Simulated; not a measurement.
# Sr2Al2Ge2, r2SCAN: a self-consistent calculation at fixed positions

Program: an electronic-structure code (development build), plane waves with its own PAW datasets. The cell is a known structure type with other elements put in, at an estimated volume. It was generated, and needn't be a real material.

## Input

Lengths are in Å, energies in eV and positions fractional. Keys for the starting density, mixing and convergence are left out.

```yaml
crystal:
  lattice:
    - [0.0, 4.308274, 0.0]
    - [4.308274, 0.0, 0.0]
    - [2.154137, 2.154137, -7.414943]
  atoms:
    - { symbol: Sr, position: [0.5829, 0.5829, 0.8342] }
    - { symbol: Sr, position: [0.3329, 0.8329, 0.3342] }
    - { symbol: Al, position: [0.1686, 0.1686, 0.6628] }
    - { symbol: Al, position: [0.9186, 0.4186, 0.1628] }
    - { symbol: Ge, position: [0.0, 0.0, 0.0] }
    - { symbol: Ge, position: [0.75, 0.25, 0.5] }
kpoints:
  mp_grid: { grid: [4, 4, 3], shift: [0.5, 0.5, 0.5] }
magnetization:
  spin_polarized: false
scf:
  occupations: { method: cold, width: 0.2313 }
  lower_state_search: "off"
hamiltonian:
  pseudopotentials: { kind: paw }
  xc: r2scan
basis:
  ecutwfc: 500
```

## Result

- Free energy: -16799.8471 eV per cell, -2799.9745 eV per atom (its zero depends on the PAW datasets)
- Energy extrapolated to zero smearing: -16799.8500 eV per cell
- Valence electrons: 54
- k-points at the start of the run: 16
- Spin: not polarised

Electrons near each atom are the smooth valence density's integral over a sphere (radii in Å: Sr 1.40, Al 1.40, Ge 1.40). The spheres may overlap, only waves up to 11 Å⁻¹ are summed, and the values aren't ionic charges.

| Atom | Electrons |
|---|---|
| Sr 1 | 8.12 |
| Sr 2 | 8.12 |
| Al 3 | 2.23 |
| Al 4 | 2.23 |
| Ge 5 | 13.18 |
| Ge 6 | 13.18 |

Long-wave Fourier components of the smooth valence density, as the integral over the cell of the density times exp(-iG·r), in electrons:

| h k l | d, Å | Re | Im |
|---|---|---|---|
| 0 1 0 | 4.137 | 8.55 | -4.38 |
| 0 1 1 | 4.137 | 8.54 | 4.38 |
| 1 0 0 | 4.137 | 4.38 | 8.55 |
| 1 0 1 | 4.137 | 4.38 | -8.54 |
| 0 0 2 | 3.708 | 15.2 | 8.19 |
| 0 1 2 | 3.248 | 4.50 | -14.5 |
| 0 1 -1 | 3.248 | 4.50 | 14.5 |
| 1 0 2 | 3.248 | 14.5 | 4.50 |
| 1 0 -1 | 3.248 | 14.5 | -4.50 |
| 1 1 0 | 2.818 | 22.7 | -7.99 |
| 1 1 2 | 2.818 | 22.7 | 7.99 |
| 1 -1 1 | 2.818 | 22.7 | 7.99 |
| 1 -1 -1 | 2.818 | 22.7 | -7.99 |
| 0 1 3 | 2.443 | 13.4 | 9.64 |

This state isn't known to be the ground state.
